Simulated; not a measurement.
# Ca2IP, PBE: a self-consistent calculation at fixed positions

Program: an electronic-structure code (development build), plane waves with its own PAW datasets. The cell is strained, with displaced atoms. It was generated, and needn't be a real material.

## Input

Lengths are in Å, energies in eV and positions fractional. Keys for the starting density, mixing and convergence are left out.

```yaml
crystal:
  lattice:
    - [4.255959, 0.005329, -0.043082]
    - [-2.123364, 3.586992, 0.042334]
    - [-2.200378, 1.235091, 7.539948]
  atoms:
    - { symbol: Ca, position: [0.248079, 0.819503, 0.678889] }
    - { symbol: Ca, position: [0.717387, 0.243286, 0.288964] }
    - { symbol: I, position: [0.048695, 0.961145, 0.028549] }
    - { symbol: P, position: [0.504941, 0.493178, 0.49839] }
kpoints:
  mp_grid: { grid: [5, 5, 3], shift: [0.5, 0.0, 0.0] }
magnetization:
  spin_polarized: false
scf:
  occupations: { method: fermi_dirac }
  lower_state_search: "off"
hamiltonian:
  pseudopotentials: { kind: paw }
  xc: pbe
basis:
  ecutwfc: 420
```

## Result

- Free energy: -11907.5136 eV per cell, -2976.8784 eV per atom (its zero depends on the PAW datasets)
- Energy extrapolated to zero smearing: -11907.5136 eV per cell
- Valence electrons: 42
- k-points at the start of the run: 38
- Spin: not polarised

Electrons near each atom are the smooth valence density's integral over a sphere (radii in Å: Ca 1.40, I 1.40, P 1.39). The spheres may overlap, only waves up to 11 Å⁻¹ are summed, and the values aren't ionic charges.

| Atom | Electrons |
|---|---|
| Ca 1 | 8.50 |
| Ca 2 | 8.52 |
| I 3 | 15.19 |
| P 4 | 4.58 |

Long-wave Fourier components of the smooth valence density, as the integral over the cell of the density times exp(-iG·r), in electrons:

| h k l | d, Å | Re | Im |
|---|---|---|---|
| 0 0 1 | 7.510 | 4.71 | -3.43 |
| 0 0 2 | 3.755 | 4.15 | -6.25 |
| 1 -1 -1 | 3.622 | 10.8 | -3.51 |
| 1 0 0 | 3.611 | 7.23 | -3.55 |
| 0 1 0 | 3.539 | 11.6 | 2.04 |
| 1 0 -1 | 3.497 | 2.50 | -1.64 |
| 1 -1 0 | 3.454 | 0.33 | -9.91 |
| 0 1 1 | 3.431 | 1.40 | 2.05 |
| 1 -1 -2 | 3.099 | 22.0 | -1.17 |
| 1 0 1 | 3.056 | 21.9 | -2.55 |
| 0 1 -1 | 3.012 | 20.1 | 1.53 |
| 1 0 -2 | 2.859 | 15.8 | -0.14 |
| 0 1 2 | 2.823 | 12.7 | -1.18 |
| 1 -1 1 | 2.808 | 10.2 | -4.29 |

This state isn't known to be the ground state.
